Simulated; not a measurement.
# Eu2Nb2O6, PBE: a self-consistent calculation at fixed positions

Program: an electronic-structure code (development build), plane waves with its own PAW datasets. The cell matches entry 1561462 of the Crystallography Open Database, at 0.993 times its volume per atom.

## Input

Lengths are in Å, energies in eV and positions fractional. Keys for the starting density, mixing and convergence are left out.

```yaml
crystal:
  lattice:
    - [-2.83657104, 2.83657104, 4.0159609]
    - [2.83657104, -2.83657104, 4.0159609]
    - [2.83657104, 2.83657104, -4.0159609]
  atoms:
    - { symbol: Eu, position: [0.75, 0.25, 0.5] }
    - { symbol: Eu, position: [0.25, 0.75, 0.5] }
    - { symbol: Nb, position: [0.0, 0.0, 0.0] }
    - { symbol: Nb, position: [0.5, 0.5, 0.0] }
    - { symbol: O, position: [0.735, 0.235, 0.97] }
    - { symbol: O, position: [0.235, 0.265, 0.5] }
    - { symbol: O, position: [0.265, 0.765, 0.03] }
    - { symbol: O, position: [0.765, 0.735, 0.5] }
    - { symbol: O, position: [0.25, 0.25, 0.0] }
    - { symbol: O, position: [0.75, 0.75, 0.0] }
kpoints:
  mp_grid: { grid: [4, 4, 5], shift: [0.5, 0.5, 0.5] }
magnetization:
  spin_polarized: true
scf:
  occupations: { method: fermi_dirac, width: 0.0781 }
hamiltonian:
  pseudopotentials: { kind: paw }
  xc: pbe
basis:
  ecutwfc: 420
```

## Result

- Free energy: -30055.0444 eV per cell, -3005.5044 eV per atom (its zero depends on the PAW datasets)
- Energy extrapolated to zero smearing: -30055.0080 eV per cell
- Valence electrons: 96
- k-points at the start of the run: 26
- Spin: collinear
- Total spin moment of the cell: about 13.8 μB

Electrons near each atom are the smooth valence density's integral over a sphere (radii in Å: Eu 1.40, Nb 1.40, O 0.95). The spheres may overlap, only waves up to 11 Å⁻¹ are summed, and the values aren't ionic charges. The spin moments are the program's own, from other spheres that don't overlap.

| Atom | Electrons | Spin moment, μB |
|---|---|---|
| Eu 1 | 14.79 | 6.75 |
| Eu 2 | 14.79 | 6.75 |
| Nb 3 | 12.13 | 0.00 |
| Nb 4 | 12.13 | 0.00 |
| O 5 | 5.76 | -0.01 |
| O 6 | 5.76 | -0.01 |
| O 7 | 5.76 | -0.01 |
| O 8 | 5.76 | -0.01 |
| O 9 | 5.76 | -0.01 |
| O 10 | 5.76 | -0.01 |

Long-wave Fourier components of the smooth valence density, as its integral over the cell times exp(-iG·r), in electrons:

| h k l | d, Å | Re | Im |
|---|---|---|---|
| 1 1 -1 | 4.016 | 3.70 | 0.00 |
| 0 0 1 | 4.011 | 3.49 | 0.00 |
| 1 -1 0 | 4.011 | 3.50 | 0.00 |
| 0 2 -1 | 2.838 | 22.4 | 0.00 |
| 1 1 0 | 2.838 | 22.4 | 0.00 |
| 1 1 -2 | 2.838 | 22.4 | 0.00 |
| 2 0 -1 | 2.838 | 22.4 | 0.00 |
| 1 -1 1 | 2.837 | 22.9 | 0.00 |
| 1 -1 -1 | 2.837 | 22.9 | 0.00 |
| 0 1 1 | 2.419 | 2.84 | 0.00 |
| 0 1 -2 | 2.419 | -2.84 | 0.00 |
| 1 0 1 | 2.419 | -2.84 | 0.00 |
| 1 0 -2 | 2.419 | 2.84 | 0.00 |
| 1 -2 0 | 2.419 | -2.84 | 0.00 |

This state isn't known to be the ground state.
